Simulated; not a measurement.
# La2O2S2, r2SCAN: a self-consistent calculation at fixed positions

Program: an electronic-structure code (development build), plane waves with its own PAW datasets. The cell is a known structure type with other elements put in, then strained and with its atoms displaced. It was generated, and needn't be a real material.

## Input

Lengths are in Å, energies in eV and positions fractional. Keys for the starting density, mixing and convergence are left out.

```yaml
crystal:
  lattice:
    - [3.994393, 0.052364, 0.023172]
    - [0.052364, 4.014903, 0.048653]
    - [0.040309, 0.084638, 6.898352]
  atoms:
    - { symbol: La, position: [0.960272, 0.486274, 0.222212] }
    - { symbol: La, position: [0.522029, 0.944473, 0.808727] }
    - { symbol: O, position: [0.98751, 0.966622, 0.020726] }
    - { symbol: O, position: [0.489708, 0.498957, 0.963387] }
    - { symbol: S, position: [0.959535, 0.556182, 0.623394] }
    - { symbol: S, position: [0.497372, 0.041064, 0.377652] }
kpoints:
  mp_grid: { grid: [5, 5, 3], shift: [0.0, 0.0, 0.0] }
magnetization:
  spin_polarized: false
scf:
  occupations: { method: fermi_dirac, width: 0.0118 }
  lower_state_search: "off"
hamiltonian:
  pseudopotentials: { kind: paw }
  xc: r2scan
basis:
  ecutwfc: 500
```

## Result

- Free energy: -15486.5379 eV per cell, -2581.0897 eV per atom (its zero depends on the PAW datasets)
- Energy extrapolated to zero smearing: -15486.5359 eV per cell
- Valence electrons: 46
- k-points at the start of the run: 38
- Spin: not polarised

Electrons near each atom are the smooth valence density's integral over a sphere (radii in Å: La 1.40, O 0.95, S 1.32). The spheres may overlap, only waves up to 11 Å⁻¹ are summed, and the values aren't ionic charges.

| Atom | Electrons |
|---|---|
| La 1 | 8.22 |
| La 2 | 8.45 |
| O 3 | 5.65 |
| O 4 | 5.70 |
| S 5 | 5.28 |
| S 6 | 5.26 |

Long-wave Fourier components of the smooth valence density, as the integral over the cell of the density times exp(-iG·r), in electrons:

| h k l | d, Å | Re | Im |
|---|---|---|---|
| 0 0 1 | 6.896 | 8.64 | 0.17 |
| 0 1 0 | 4.013 | -0.29 | 2.95 |
| 1 0 0 | 3.993 | -0.28 | 3.29 |
| 0 1 1 | 3.506 | -2.56 | 4.62 |
| 1 0 1 | 3.473 | -0.70 | -6.73 |
| 0 0 2 | 3.448 | 1.04 | 2.61 |
| 1 0 -1 | 3.439 | -0.84 | 6.63 |
| 0 1 -1 | 3.433 | 4.01 | -1.80 |
| 1 1 0 | 2.868 | -3.31 | 0.41 |
| 1 -1 0 | 2.795 | -2.18 | -1.22 |
| 1 1 1 | 2.672 | 9.17 | 0.95 |
| 0 1 2 | 2.647 | 1.61 | 4.25 |
| 1 1 -1 | 2.625 | 9.25 | 0.13 |
| 1 0 2 | 2.624 | 0.50 | -11.0 |

This state isn't known to be the ground state.
